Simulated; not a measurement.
# Cu3PtCdYb, r2SCAN: a self-consistent calculation at fixed positions

Program: an electronic-structure code (development build), plane waves with its own PAW datasets. The cell is a crystal's, with a point defect. It was generated, and needn't be a real material.

## Input

Lengths are in Å, energies in eV and positions fractional. Keys for the starting density, mixing and convergence are left out.

```yaml
crystal:
  lattice:
    - [-0.001132, 3.55344, 3.521095]
    - [3.486383, -0.039118, 3.559081]
    - [3.436014, 3.541057, 0.011251]
  atoms:
    - { symbol: Cu, position: [0.375219, 0.40677, 0.360334] }
    - { symbol: Cu, position: [0.848028, 0.384636, 0.375974] }
    - { symbol: Cu, position: [0.402979, 0.349654, 0.874761] }
    - { symbol: Pt, position: [0.367261, 0.893938, 0.375158] }
    - { symbol: Cd, position: [0.994327, 0.965499, 0.019366] }
    - { symbol: Yb, position: [0.760435, 0.735438, 0.767009] }
kpoints:
  mp_grid: { grid: [5, 5, 5], shift: [0.0, 0.5, 0.5] }
magnetization:
  spin_polarized: false
scf:
  occupations: { method: fermi_dirac }
  lower_state_search: standard
hamiltonian:
  pseudopotentials: { kind: paw }
  xc: r2scan
basis:
  ecutwfc: 500
```

## Result

- Free energy: -54506.6018 eV per cell, -9084.4336 eV per atom (its zero depends on the PAW datasets)
- Energy extrapolated to zero smearing: -54506.5191 eV per cell
- Valence electrons: 119
- k-points at the start of the run: 63
- Spin: not polarised

Electrons near each atom are the smooth valence density's integral over a sphere (radii in Å: Cu 1.40, Pt 1.40, Cd 1.40, Yb 1.40). The spheres may overlap, only waves up to 11 Å⁻¹ are summed, and the values aren't ionic charges.

| Atom | Electrons |
|---|---|
| Cu 1 | 19.00 |
| Cu 2 | 19.00 |
| Cu 3 | 18.98 |
| Pt 4 | 17.39 |
| Cd 5 | 18.92 |
| Yb 6 | 22.21 |

Long-wave Fourier components of the smooth valence density, as its integral over the cell times exp(-iG·r), in electrons:

| h k l | d, Å | Re | Im |
|---|---|---|---|
| 0 1 0 | 4.114 | -10.9 | -2.12 |
| 1 0 0 | 4.055 | -7.53 | 2.01 |
| 1 1 1 | 4.054 | -8.53 | 2.59 |
| 0 0 1 | 4.035 | -2.35 | -4.99 |
| 1 0 1 | 3.566 | -5.08 | -0.92 |
| 1 1 0 | 3.534 | 0.66 | 6.19 |
| 0 1 1 | 3.461 | 0.57 | 5.05 |
| 0 1 -1 | 2.520 | 29.4 | 1.17 |
| 1 -1 0 | 2.502 | 29.7 | -10.6 |
| 2 1 1 | 2.501 | 21.8 | -5.01 |
| 1 2 1 | 2.490 | 30.5 | 12.3 |
| 1 1 2 | 2.466 | 21.1 | -1.53 |
| 1 0 -1 | 2.456 | 21.5 | 1.61 |
| 1 -1 1 | 2.159 | 28.7 | 20.2 |

This state isn't known to be the ground state.
